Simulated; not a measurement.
# KNbO3, PBE +U with spin-orbit coupling: a self-consistent calculation at fixed positions

Program: an electronic-structure code (development build), plane waves with its own PAW datasets. The cell is strained, with displaced atoms. It was generated, and needn't be a real material.

## Input

Lengths are in Å, energies in eV and positions fractional. Keys for the starting density, mixing and convergence are left out.

```yaml
crystal:
  lattice:
    - [4.004429, -0.018893, -0.030593]
    - [-0.018624, 4.013567, 0.150921]
    - [-0.037394, 0.152034, 3.996388]
  atoms:
    - { symbol: K, position: [0.891222, 0.993897, 0.901205] }
    - { symbol: Nb, position: [0.411359, 0.517196, 0.383943] }
    - { symbol: O, position: [0.36294, 0.988657, 0.391008] }
    - { symbol: O, position: [0.377037, 0.51392, 0.89527] }
    - { symbol: O, position: [0.884023, 0.50459, 0.406433] }
kpoints:
  mp_grid: { grid: [5, 5, 5], shift: [0.5, 0.5, 0.0] }
magnetization:
  noncollinear: true
  spin_orbit: true
scf:
  occupations: { method: fermi_dirac, width: 0.1243 }
hamiltonian:
  pseudopotentials: { kind: paw_fr }
  xc: pbe
  hubbard:
    projectors: all-electron-ortho-atomic
    sites: [{ species: Nb, l: d, u_eff: 1.4 }]
basis:
  ecutwfc: 420
```

## Result

- Free energy: -7796.8793 eV per cell, -1559.3759 eV per atom (its zero depends on the PAW datasets)
- Energy extrapolated to zero smearing: -7796.8792 eV per cell
- Valence electrons: 40
- k-points at the start of the run: 63
- Spin: spinor wavefunctions, with every site's spin moment under 0.01 μB

Electrons near each atom are the smooth valence density's integral over a sphere (radii in Å: K 1.40, Nb 1.40, O 0.95). The spheres may overlap, only waves up to 11 Å⁻¹ are summed, and the values aren't ionic charges.

| Atom | Electrons |
|---|---|
| K 1 | 7.94 |
| Nb 2 | 11.99 |
| O 3 | 5.76 |
| O 4 | 5.76 |
| O 5 | 5.77 |

Eigenvalues of the Hubbard occupation matrices (spin and orbital together):

- Nb 2 4d: 0.28 0.28 0.29 0.29 0.30 0.30 0.35 0.35 0.35 0.35

Long-wave Fourier components of the smooth valence density, as the integral over the cell of the density times exp(-iG·r), in electrons:

| h k l | d, Å | Re | Im |
|---|---|---|---|
| 0 1 0 | 4.005 | -7.32 | 2.16 |
| 1 0 0 | 4.004 | -5.55 | -4.59 |
| 0 0 1 | 3.987 | -5.40 | -4.97 |
| 0 1 1 | 2.939 | 5.93 | 3.65 |
| 1 0 -1 | 2.849 | 6.57 | -1.17 |
| 1 -1 0 | 2.843 | 5.34 | 3.93 |
| 1 1 0 | 2.820 | 6.62 | 2.24 |
| 1 0 1 | 2.802 | 1.39 | 6.29 |
| 0 1 -1 | 2.725 | 4.67 | -4.11 |
| 1 -1 -1 | 2.390 | 10.1 | 2.21 |
| 1 1 1 | 2.349 | 0.66 | 10.1 |
| 1 1 -1 | 2.259 | 9.66 | 3.05 |
| 1 -1 1 | 2.247 | 1.59 | 9.37 |
| 0 2 0 | 2.002 | 15.7 | -0.82 |

This state isn't known to be the ground state.
